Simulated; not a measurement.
# Cu2Sc2O4, PBE with spin-orbit coupling: a self-consistent calculation at fixed positions

Program: an electronic-structure code (development build), plane waves with its own PAW datasets. The cell is strained, with displaced atoms. It was generated, and needn't be a real material.

## Input

Lengths are in Å, energies in eV and positions fractional. Keys for the starting density, mixing and convergence are left out.

```yaml
crystal:
  lattice:
    - [1.615834, 2.842861, -0.016149]
    - [-1.573858, 2.818626, -0.036297]
    - [0.071402, -0.107309, 11.325512]
  atoms:
    - { symbol: Cu, position: [0.448919, 0.310517, 0.265659], spin: 1, spin_axis: [0.0063, -0.00947, 0.99994] }
    - { symbol: Cu, position: [0.583848, 0.655585, 0.750404], spin: 1, spin_axis: [0.0063, -0.00947, 0.99994] }
    - { symbol: Sc, position: [0.937855, 0.945106, 0.989627] }
    - { symbol: Sc, position: [0.004415, 0.031273, 0.501988] }
    - { symbol: O, position: [0.303222, 0.297647, 0.083939] }
    - { symbol: O, position: [0.633039, 0.674733, 0.597395] }
    - { symbol: O, position: [0.300538, 0.310677, 0.421687] }
    - { symbol: O, position: [0.663042, 0.69234, 0.898981] }
kpoints:
  mp_grid: { grid: [6, 6, 2], shift: [0.0, 0.5, 0.5] }
magnetization:
  noncollinear: true
  spin_orbit: true
scf:
  occupations: { method: fermi_dirac, width: 0.1144 }
hamiltonian:
  pseudopotentials: { kind: paw_fr }
  xc: pbe
basis:
  ecutwfc: 420
```

## Result

- Free energy: -19799.8564 eV per cell, -2474.9821 eV per atom (its zero depends on the PAW datasets)
- Energy extrapolated to zero smearing: -19799.8561 eV per cell
- Valence electrons: 84
- k-points at the start of the run: 72
- Spin: spinor wavefunctions, with every site's spin moment under 0.01 μB

Electrons near each atom are the smooth valence density's integral over a sphere (radii in Å: Cu 1.40, Sc 1.40, O 0.95). The spheres may overlap, only waves up to 11 Å⁻¹ are summed, and the values aren't ionic charges.

| Atom | Electrons |
|---|---|
| Cu 1 | 18.57 |
| Cu 2 | 19.58 |
| Sc 3 | 10.34 |
| Sc 4 | 10.29 |
| O 5 | 5.68 |
| O 6 | 5.80 |
| O 7 | 5.80 |
| O 8 | 5.88 |

Long-wave Fourier components of the smooth valence density, as its integral over the cell times exp(-iG·r), in electrons:

| h k l | d, Å | Re | Im |
|---|---|---|---|
| 0 0 1 | 11.323 | -1.96 | 2.05 |
| 0 0 2 | 5.662 | -7.07 | 4.23 |
| 0 0 3 | 3.774 | 3.49 | 0.56 |
| 0 0 4 | 2.831 | 28.4 | -4.44 |
| 1 1 0 | 2.830 | 0.96 | 0.58 |
| 1 0 0 | 2.797 | -21.9 | 3.42 |
| 0 1 0 | 2.761 | -7.98 | -0.80 |
| 1 1 -1 | 2.758 | -36.8 | 2.85 |
| 1 1 1 | 2.733 | 31.7 | 5.41 |
| 1 0 1 | 2.716 | -17.9 | 3.19 |
| 1 0 -1 | 2.714 | 20.6 | 3.32 |
| 0 1 -1 | 2.695 | 33.5 | 7.25 |
| 0 1 1 | 2.670 | -31.4 | 1.64 |
| 1 1 -2 | 2.551 | 6.81 | 3.28 |

This state isn't known to be the ground state.
